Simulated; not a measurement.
# DyCd3, PBE: a self-consistent calculation at fixed positions

Program: an electronic-structure code (development build), plane waves with its own PAW datasets. The cell is a known structure type with other elements put in, at an estimated volume. It was generated, and needn't be a real material.

## Input

Lengths are in Å, energies in eV and positions fractional. Keys for the starting density, mixing and convergence are left out.

```yaml
crystal:
  lattice:
    - [0.0, 3.953575, 3.953575]
    - [3.953575, 0.0, 3.953575]
    - [3.953575, 3.953575, 0.0]
  atoms:
    - { symbol: Dy, position: [0.0, 0.0, 0.0] }
    - { symbol: Cd, position: [0.25, 0.25, 0.25] }
    - { symbol: Cd, position: [0.75, 0.75, 0.75] }
    - { symbol: Cd, position: [0.5, 0.5, 0.5] }
kpoints:
  mp_grid: { grid: [4, 4, 4], shift: [0.0, 0.0, 0.0] }
magnetization:
  spin_polarized: false
scf:
  occupations: { method: fermi_dirac }
  lower_state_search: "off"
hamiltonian:
  pseudopotentials: { kind: paw }
  xc: pbe
basis:
  ecutwfc: 420
```

## Result

- Free energy: -35365.6647 eV per cell, -8841.4162 eV per atom (its zero depends on the PAW datasets)
- Energy extrapolated to zero smearing: -35365.2254 eV per cell
- Valence electrons: 80
- k-points at the start of the run: 8
- Spin: not polarised

Electrons near each atom are the smooth valence density's integral over a sphere (radii in Å: Dy 1.40, Cd 1.40). The spheres may overlap, only waves up to 11 Å⁻¹ are summed, and the values aren't ionic charges.

| Atom | Electrons |
|---|---|
| Dy 1 | 17.76 |
| Cd 2 | 18.64 |
| Cd 3 | 18.64 |
| Cd 4 | 18.55 |

Long-wave Fourier components of the smooth valence density, as the integral over the cell of the density times exp(-iG·r), in electrons:

| h k l | d, Å | Re | Im |
|---|---|---|---|
| 0 0 1 | 4.565 | -0.79 | 0.00 |
| 0 1 0 | 4.565 | -0.79 | 0.00 |
| 1 0 0 | 4.565 | -0.79 | 0.00 |
| 1 1 1 | 4.565 | -0.79 | 0.00 |
| 0 1 1 | 3.954 | -0.85 | 0.00 |
| 1 0 1 | 3.954 | -0.85 | 0.00 |
| 1 1 0 | 3.954 | -0.85 | 0.00 |
| 0 1 -1 | 2.796 | 50.4 | 0.00 |
| 1 0 -1 | 2.796 | 50.4 | 0.00 |
| 1 1 2 | 2.796 | 50.4 | 0.00 |
| 1 2 1 | 2.796 | 50.4 | 0.00 |
| 1 -1 0 | 2.796 | 50.4 | 0.00 |
| 2 1 1 | 2.796 | 50.4 | 0.00 |
| 0 1 2 | 2.384 | -0.53 | 0.00 |

This state isn't known to be the ground state. Spin polarisation was switched off, and a magnetic state may lie much lower.
